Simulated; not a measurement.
# BiKF6Rb2, PBE: a self-consistent calculation at fixed positions

Program: an electronic-structure code (development build), plane waves with its own PAW datasets. The cell is a known structure type with other elements put in, then strained and with its atoms displaced. It was generated, and needn't be a real material.

## Input

Lengths are in Å, energies in eV and positions fractional. Keys for the starting density, mixing and convergence are left out.

```yaml
crystal:
  lattice:
    - [0.069054, 4.738427, 4.685066]
    - [4.77118, -0.049929, 4.804049]
    - [4.700631, 4.786861, 0.02062]
  atoms:
    - { symbol: Bi, position: [0.008512, 0.981015, 0.993534] }
    - { symbol: K, position: [0.516457, 0.489003, 0.489601] }
    - { symbol: F, position: [0.767578, 0.247345, 0.218568] }
    - { symbol: F, position: [0.245573, 0.752556, 0.218572] }
    - { symbol: F, position: [0.234911, 0.757699, 0.760509] }
    - { symbol: F, position: [0.770465, 0.219638, 0.776998] }
    - { symbol: F, position: [0.237665, 0.235146, 0.768754] }
    - { symbol: F, position: [0.770897, 0.752676, 0.24483] }
    - { symbol: Rb, position: [0.260296, 0.249613, 0.234559] }
    - { symbol: Rb, position: [0.728717, 0.755931, 0.764889] }
kpoints:
  mp_grid: { grid: [4, 3, 4], shift: [0.5, 0.0, 0.5] }
magnetization:
  spin_polarized: false
scf:
  occupations: { method: fermi_dirac }
  lower_state_search: "off"
hamiltonian:
  pseudopotentials: { kind: paw }
  xc: pbe
basis:
  ecutwfc: 420
```

## Result

- Free energy: -25328.5784 eV per cell, -2532.8578 eV per atom (its zero depends on the PAW datasets)
- Energy extrapolated to zero smearing: -25328.5784 eV per cell
- Valence electrons: 84
- k-points at the start of the run: 24
- Spin: not polarised

Electrons near each atom are the smooth valence density's integral over a sphere (radii in Å: Bi 1.40, K 1.40, F 0.96, Rb 1.40). The spheres may overlap, only waves up to 11 Å⁻¹ are summed, and the values aren't ionic charges.

| Atom | Electrons |
|---|---|
| Bi 1 | 12.75 |
| K 2 | 7.93 |
| F 3 | 6.68 |
| F 4 | 6.69 |
| F 5 | 6.71 |
| F 6 | 6.70 |
| F 7 | 6.68 |
| F 8 | 6.70 |
| Rb 9 | 7.42 |
| Rb 10 | 7.43 |

Long-wave Fourier components of the smooth valence density, as its integral over the cell times exp(-iG·r), in electrons:

| h k l | d, Å | Re | Im |
|---|---|---|---|
| 0 1 0 | 5.566 | 7.21 | 0.97 |
| 1 1 1 | 5.490 | 8.22 | 1.03 |
| 0 0 1 | 5.455 | 10.9 | 0.08 |
| 1 0 0 | 5.382 | 6.88 | -0.02 |
| 1 0 1 | 4.787 | 18.8 | -0.56 |
| 1 1 0 | 4.732 | 18.5 | 0.29 |
| 0 1 1 | 4.700 | 18.3 | 3.44 |
| 0 1 -1 | 3.401 | 12.8 | -2.22 |
| 1 2 1 | 3.385 | 12.0 | 3.76 |
| 1 1 2 | 3.354 | 12.8 | -0.85 |
| 1 -1 0 | 3.353 | 12.1 | -1.23 |
| 2 1 1 | 3.331 | 12.4 | 1.61 |
| 1 0 -1 | 3.286 | 11.9 | -1.51 |
| 1 -1 1 | 2.903 | -1.11 | -0.02 |

This state isn't known to be the ground state.
